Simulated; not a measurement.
# SrGa2O6, PBE with spin-orbit coupling: a self-consistent calculation at fixed positions

Program: an electronic-structure code (development build), plane waves with its own PAW datasets. The cell is a known structure type with other elements put in, at an estimated volume. It was generated, and needn't be a real material.

## Input

Lengths are in Å, energies in eV and positions fractional. Keys for the starting density, mixing and convergence are left out.

```yaml
crystal:
  lattice:
    - [2.56585, 4.444182, 0.0]
    - [-2.56585, 4.444182, 0.0]
    - [0.0, 0.0, 4.945904]
  atoms:
    - { symbol: Sr, position: [0.0, 0.0, 0.0] }
    - { symbol: Ga, position: [0.33333, 0.33334, 0.5] }
    - { symbol: Ga, position: [0.66667, 0.66666, 0.5] }
    - { symbol: O, position: [0.6278, 0.3722, 0.2764] }
    - { symbol: O, position: [0.0, 0.6278, 0.2764] }
    - { symbol: O, position: [0.3722, 0.0, 0.2764] }
    - { symbol: O, position: [0.0, 0.3722, 0.7236] }
    - { symbol: O, position: [0.3722, 0.6278, 0.7236] }
    - { symbol: O, position: [0.6278, 0.0, 0.7236] }
kpoints:
  mp_grid: { grid: [4, 4, 4], shift: [0.0, 0.0, 0.5] }
magnetization:
  noncollinear: true
  spin_orbit: true
scf:
  occupations: { method: fermi_dirac, width: 0.0991 }
hamiltonian:
  pseudopotentials: { kind: paw_fr }
  xc: pbe
basis:
  ecutwfc: 420
```

## Result

- Free energy: -14510.5157 eV per cell, -1612.2795 eV per atom (its zero depends on the PAW datasets)
- Energy extrapolated to zero smearing: -14510.2613 eV per cell
- Valence electrons: 72
- k-points at the start of the run: 10
- Spin: spinor wavefunctions, with every site's spin moment under 0.01 μB

Electrons near each atom are the smooth valence density's integral over a sphere (radii in Å: Sr 1.40, Ga 1.40, O 0.95). The spheres may overlap, only waves up to 11 Å⁻¹ are summed, and the values aren't ionic charges.

| Atom | Electrons |
|---|---|
| Sr 1 | 8.28 |
| Ga 2 | 13.07 |
| Ga 3 | 13.07 |
| O 4 | 5.55 |
| O 5 | 5.55 |
| O 6 | 5.55 |
| O 7 | 5.55 |
| O 8 | 5.55 |
| O 9 | 5.55 |

Long-wave Fourier components of the smooth valence density, as its integral over the cell times exp(-iG·r), in electrons:

| h k l | d, Å | Re | Im |
|---|---|---|---|
| 0 0 1 | 4.946 | -20.0 | 0.00 |
| 0 1 0 | 4.444 | -7.98 | 0.00 |
| 1 0 0 | 4.444 | -7.98 | 0.00 |
| 1 1 0 | 4.444 | -7.98 | 0.00 |
| 0 1 1 | 3.306 | 15.2 | 0.00 |
| 0 1 -1 | 3.306 | 15.2 | 0.00 |
| 1 0 1 | 3.306 | 15.2 | 0.00 |
| 1 0 -1 | 3.306 | 15.2 | 0.00 |
| 1 1 1 | 3.306 | 15.2 | 0.00 |
| 1 1 -1 | 3.306 | 15.2 | 0.00 |
| 1 -1 0 | 2.566 | 9.09 | 0.00 |
| 1 2 0 | 2.566 | 9.09 | 0.00 |
| 2 1 0 | 2.566 | 9.09 | 0.00 |
| 0 0 2 | 2.473 | -1.82 | 0.00 |

A later search on this cell and these settings reached a state 58 meV per atom lower, so the state above isn't the ground state.
